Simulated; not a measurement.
# CaO, r2SCAN: a self-consistent calculation at fixed positions

Program: an electronic-structure code (development build), plane waves with its own PAW datasets. The cell matches entry 9006697 of the Crystallography Open Database, at 1.038 times its volume per atom.

## Input

Lengths are in Å, energies in eV and positions fractional. Keys for the starting density, mixing and convergence are left out.

```yaml
crystal:
  lattice:
    - [0.0, 2.44646569, 2.44646569]
    - [2.44646569, 0.0, 2.44646569]
    - [2.44646569, 2.44646569, 0.0]
  atoms:
    - { symbol: Ca, position: [0.0, 0.0, 0.0] }
    - { symbol: O, position: [0.5, 0.5, 0.5] }
kpoints:
  mp_grid: { grid: [6, 6, 6], shift: [0.0, 0.0, 0.0] }
magnetization:
  spin_polarized: false
scf:
  occupations: { method: fermi_dirac }
  lower_state_search: "off"
hamiltonian:
  pseudopotentials: { kind: paw }
  xc: r2scan
basis:
  ecutwfc: 500
```

## Result

- Free energy: -2394.0588 eV per cell, -1197.0294 eV per atom (its zero depends on the PAW datasets)
- Energy extrapolated to zero smearing: -2394.0588 eV per cell
- Valence electrons: 16
- k-points at the start of the run: 16
- Spin: not polarised

Electrons near each atom are the smooth valence density's integral over a sphere (radii in Å: Ca 1.40, O 0.95). The spheres may overlap, only waves up to 11 Å⁻¹ are summed, and the values aren't ionic charges.

| Atom | Electrons |
|---|---|
| Ca 1 | 8.55 |
| O 2 | 5.67 |

Long-wave Fourier components of the smooth valence density, as its integral over the cell times exp(-iG·r), in electrons:

| h k l | d, Å | Re | Im |
|---|---|---|---|
| 0 0 1 | 2.825 | 0.94 | 0.00 |
| 0 1 0 | 2.825 | 0.94 | 0.00 |
| 1 0 0 | 2.825 | 0.94 | 0.00 |
| 1 1 1 | 2.825 | 0.94 | 0.00 |
| 0 1 1 | 2.446 | 8.58 | 0.00 |
| 1 0 1 | 2.446 | 8.58 | 0.00 |
| 1 1 0 | 2.446 | 8.58 | 0.00 |
| 0 1 -1 | 1.730 | 5.11 | 0.00 |
| 1 0 -1 | 1.730 | 5.11 | 0.00 |
| 1 1 2 | 1.730 | 5.11 | 0.00 |
| 1 2 1 | 1.730 | 5.11 | 0.00 |
| 1 -1 0 | 1.730 | 5.11 | 0.00 |
| 2 1 1 | 1.730 | 5.11 | 0.00 |
| 0 1 2 | 1.475 | 0.25 | 0.00 |

This state isn't known to be the ground state.
